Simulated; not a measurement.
# MoKCr2F6, a composed functional: a self-consistent calculation at fixed positions

Program: an electronic-structure code (development build), plane waves with its own PAW datasets. The cell is a known structure type with other elements put in, at an estimated volume. It was generated, and needn't be a real material.

## Input

Lengths are in Å, energies in eV and positions fractional. Keys for the starting density, mixing and convergence are left out.

```yaml
crystal:
  lattice:
    - [0.0, 3.912729, 3.912729]
    - [3.912729, 0.0, 3.912729]
    - [3.912729, 3.912729, 0.0]
  atoms:
    - { symbol: Mo, position: [0.0, 0.0, 0.0] }
    - { symbol: K, position: [0.5, 0.5, 0.5] }
    - { symbol: Cr, position: [0.25, 0.25, 0.25] }
    - { symbol: Cr, position: [0.75, 0.75, 0.75] }
    - { symbol: F, position: [0.773, 0.227, 0.227] }
    - { symbol: F, position: [0.227, 0.773, 0.227] }
    - { symbol: F, position: [0.227, 0.773, 0.773] }
    - { symbol: F, position: [0.773, 0.227, 0.773] }
    - { symbol: F, position: [0.227, 0.227, 0.773] }
    - { symbol: F, position: [0.773, 0.773, 0.227] }
kpoints:
  mp_grid: { grid: [2, 2, 2], shift: [0, 0, 0] }
magnetization:
  spin_polarized: false
scf:
  occupations: { method: fermi_dirac }
hamiltonian:
  pseudopotentials: { kind: paw }
  xc:
    exchange: pbe
    correlation: pbe
    exx: { coeff: 0.262, omega: 0.206 }
basis:
  ecutwfc: 420
```

## Result

The hybrid ran on the mesh above. Its free energy and density were then corrected to a 4×4×4 mesh, by adding the change that a PBE run showed between the two meshes.

- Free energy: -18080.6179 eV per cell, -1808.0618 eV per atom (its zero depends on the PAW datasets)
- Valence electrons: 93
- k-points at the start of the run: 3
- Spin: not polarised

Electrons near each atom are the smooth valence density's integral over a sphere (radii in Å: Mo 1.40, K 1.40, Cr 1.40, F 0.96). The spheres may overlap, only waves up to 11 Å⁻¹ are summed, and the values aren't ionic charges.

| Atom | Electrons |
|---|---|
| Mo 1 | 15.77 |
| K 2 | 8.58 |
| Cr 3 | 12.67 |
| Cr 4 | 12.67 |
| F 5 | 6.91 |
| F 6 | 6.91 |
| F 7 | 6.91 |
| F 8 | 6.91 |
| F 9 | 6.91 |
| F 10 | 6.91 |

Long-wave Fourier components of the smooth valence density, as its integral over the cell times exp(-iG·r), in electrons:

| h k l | d, Å | Re | Im |
|---|---|---|---|
| 0 1 0 | 4.518 | 8.95 | 0.00 |
| 1 0 0 | 4.518 | 8.95 | 0.00 |
| 1 1 1 | 4.518 | 8.95 | 0.00 |
| 0 0 1 | 4.518 | 8.95 | 0.00 |
| 0 1 1 | 3.913 | 6.87 | 0.00 |
| 1 0 1 | 3.913 | 6.87 | 0.00 |
| 1 1 0 | 3.913 | 6.87 | 0.00 |
| 1 1 2 | 2.767 | 20.0 | 0.00 |
| 1 -1 0 | 2.767 | 20.0 | 0.00 |
| 0 1 -1 | 2.767 | 20.0 | 0.00 |
| 1 0 -1 | 2.767 | 20.0 | 0.00 |
| 1 2 1 | 2.767 | 20.0 | 0.00 |
| 2 1 1 | 2.767 | 20.0 | 0.00 |
| 0 2 1 | 2.360 | 0.68 | 0.00 |

This state isn't known to be the ground state.
